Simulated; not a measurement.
# Al4Cu2Mg2, PBE0: a self-consistent calculation at fixed positions

Program: an electronic-structure code (development build), plane waves with its own PAW datasets. The cell is strained, with displaced atoms. It was generated, and needn't be a real material.

## Input

Lengths are in Å, energies in eV and positions fractional. Keys for the starting density, mixing and convergence are left out.

```yaml
crystal:
  lattice:
    - [4.065577, 0.010406, -0.011762]
    - [2.020773, -4.712369, 0.002255]
    - [0.020886, 0.012512, -7.170549]
  atoms:
    - { symbol: Al, position: [0.344649, 0.290304, 0.944994] }
    - { symbol: Al, position: [0.638627, 0.717802, 0.442365] }
    - { symbol: Al, position: [0.650871, 0.697165, 0.062262] }
    - { symbol: Al, position: [0.362342, 0.284093, 0.553356] }
    - { symbol: Cu, position: [0.786049, 0.442374, 0.752189] }
    - { symbol: Cu, position: [0.214056, 0.565316, 0.254692] }
    - { symbol: Mg, position: [0.087527, 0.86752, 0.750403] }
    - { symbol: Mg, position: [0.932017, 0.132145, 0.25163] }
kpoints:
  mp_grid: { grid: [3, 2, 2], shift: [0, 0, 0] }
magnetization:
  spin_polarized: false
scf:
  occupations: { method: fermi_dirac }
hamiltonian:
  pseudopotentials: { kind: paw }
  xc: pbe0
basis:
  ecutwfc: 420
```

## Result

The hybrid ran on the mesh above. Its free energy and density were then corrected to a 5×4×3 mesh, by adding the change that a PBE run showed between the two meshes.

- Free energy: -19250.4561 eV per cell, -2406.3070 eV per atom (its zero depends on the PAW datasets)
- Valence electrons: 70
- k-points at the start of the run: 8
- Spin: not polarised

Electrons near each atom are the smooth valence density's integral over a sphere (radii in Å: Al 1.40, Cu 1.40, Mg 1.40). The spheres may overlap, only waves up to 11 Å⁻¹ are summed, and the values aren't ionic charges.

| Atom | Electrons |
|---|---|
| Al 1 | 2.09 |
| Al 2 | 2.12 |
| Al 3 | 2.13 |
| Al 4 | 2.10 |
| Cu 5 | 18.77 |
| Cu 6 | 18.82 |
| Mg 7 | 8.90 |
| Mg 8 | 8.91 |

Long-wave Fourier components of the smooth valence density, as the integral over the cell of the density times exp(-iG·r), in electrons:

| h k l | d, Å | Re | Im |
|---|---|---|---|
| 0 0 1 | 7.170 | -0.39 | -0.15 |
| 0 1 0 | 4.718 | -21.6 | 0.75 |
| 0 1 -1 | 3.947 | -2.10 | 0.03 |
| 0 1 1 | 3.935 | 2.11 | -0.49 |
| 1 0 0 | 3.741 | 18.2 | -0.86 |
| 1 1 0 | 3.727 | 17.1 | -1.08 |
| 0 0 2 | 3.585 | -43.9 | 1.54 |
| 1 0 1 | 3.326 | -22.0 | 0.21 |
| 1 1 1 | 3.312 | 24.3 | -1.09 |
| 1 0 -1 | 3.307 | 22.0 | 0.96 |
| 1 1 -1 | 3.301 | -24.5 | -0.24 |
| 0 1 -2 | 2.859 | 16.9 | 0.31 |
| 0 1 2 | 2.850 | 16.7 | -1.68 |
| 1 0 2 | 2.597 | -17.6 | 1.10 |

This state isn't known to be the ground state.
